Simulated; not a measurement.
# Tm2O6Li2, PBE +U: a self-consistent calculation at fixed positions

Program: an electronic-structure code (development build), plane waves with its own PAW datasets. The cell is a known structure type with other elements put in, at an estimated volume. It was generated, and needn't be a real material.

## Input

Lengths are in Å, energies in eV and positions fractional. Keys for the starting density, mixing and convergence are left out.

```yaml
crystal:
  lattice:
    - [2.73980626, 4.74548172, 0.0]
    - [-2.73980626, 4.74548172, 0.0]
    - [0.0, -3.16365448, 4.88602807]
  atoms:
    - { symbol: Tm, position: [0.0, 0.0, 0.0] }
    - { symbol: Tm, position: [0.5, 0.5, 0.5] }
    - { symbol: O, position: [0.1173, 0.3455, 0.1965] }
    - { symbol: O, position: [0.7337, 0.1173, 0.1965] }
    - { symbol: O, position: [0.3455, 0.7337, 0.1965] }
    - { symbol: O, position: [0.2337, 0.8455, 0.6965] }
    - { symbol: O, position: [0.8455, 0.6173, 0.6965] }
    - { symbol: O, position: [0.6173, 0.2337, 0.6965] }
    - { symbol: Li, position: [0.2758, 0.2758, 0.8274] }
    - { symbol: Li, position: [0.7758, 0.7758, 0.3274] }
kpoints:
  mp_grid: { grid: [4, 4, 4], shift: [0.0, 0.0, 0.0] }
magnetization:
  spin_polarized: true
scf:
  occupations: { method: tetrahedron }
hamiltonian:
  pseudopotentials: { kind: paw }
  xc: pbe
  hubbard: { projectors: atomic, sites: [{ species: Tm, l: f, u_eff: 5.12 }] }
basis:
  ecutwfc: 420
```

## Result

- Free energy: -29636.1251 eV per cell, -2963.6125 eV per atom (its zero depends on the PAW datasets)
- Valence electrons: 88
- k-points at the start of the run: 36 (the crystal's symmetry wasn't imposed)
- Spin: collinear
- Total spin moment of the cell: about 8.0 μB

Electrons near each atom are the smooth valence density's integral over a sphere (radii in Å: Tm 1.40, O 0.95, Li 1.40). The spheres may overlap, only waves up to 11 Å⁻¹ are summed, and the values aren't ionic charges. The spin moments are the program's own, from other spheres that don't overlap.

| Atom | Electrons | Spin moment, μB |
|---|---|---|
| Tm 1 | 21.62 | 2.14 |
| Tm 2 | 21.62 | 2.14 |
| O 3 | 5.61 | 0.54 |
| O 4 | 5.61 | 0.54 |
| O 5 | 5.61 | 0.54 |
| O 6 | 5.61 | 0.54 |
| O 7 | 5.61 | 0.54 |
| O 8 | 5.61 | 0.54 |
| Li 9 | 2.67 | 0.00 |
| Li 10 | 2.67 | 0.00 |

Long-wave Fourier components of the smooth valence density, as its integral over the cell times exp(-iG·r), in electrons:

| h k l | d, Å | Re | Im |
|---|---|---|---|
| 0 1 -1 | 3.983 | 36.9 | -2.35 |
| 1 0 -1 | 3.983 | 36.9 | -2.35 |
| 1 1 0 | 3.983 | 36.9 | 2.35 |
| 0 1 1 | 2.900 | 29.5 | -4.27 |
| 1 0 1 | 2.900 | 29.5 | -4.27 |
| 1 1 -2 | 2.900 | 29.5 | 4.27 |
| 1 -1 0 | 2.740 | 21.4 | 0.00 |
| 1 2 -1 | 2.740 | 21.4 | 0.00 |
| 2 1 -1 | 2.740 | 21.4 | 0.00 |
| 0 0 2 | 2.443 | 7.55 | -11.4 |
| 1 -1 1 | 2.390 | 16.2 | 5.63 |
| 1 -1 -1 | 2.390 | -16.2 | 5.63 |
| 1 2 -2 | 2.390 | -16.2 | 5.63 |
| 2 1 -2 | 2.390 | 16.2 | -5.63 |

This state isn't known to be the ground state. An open f shell has many self-consistent states, and a run often ends in a higher one.
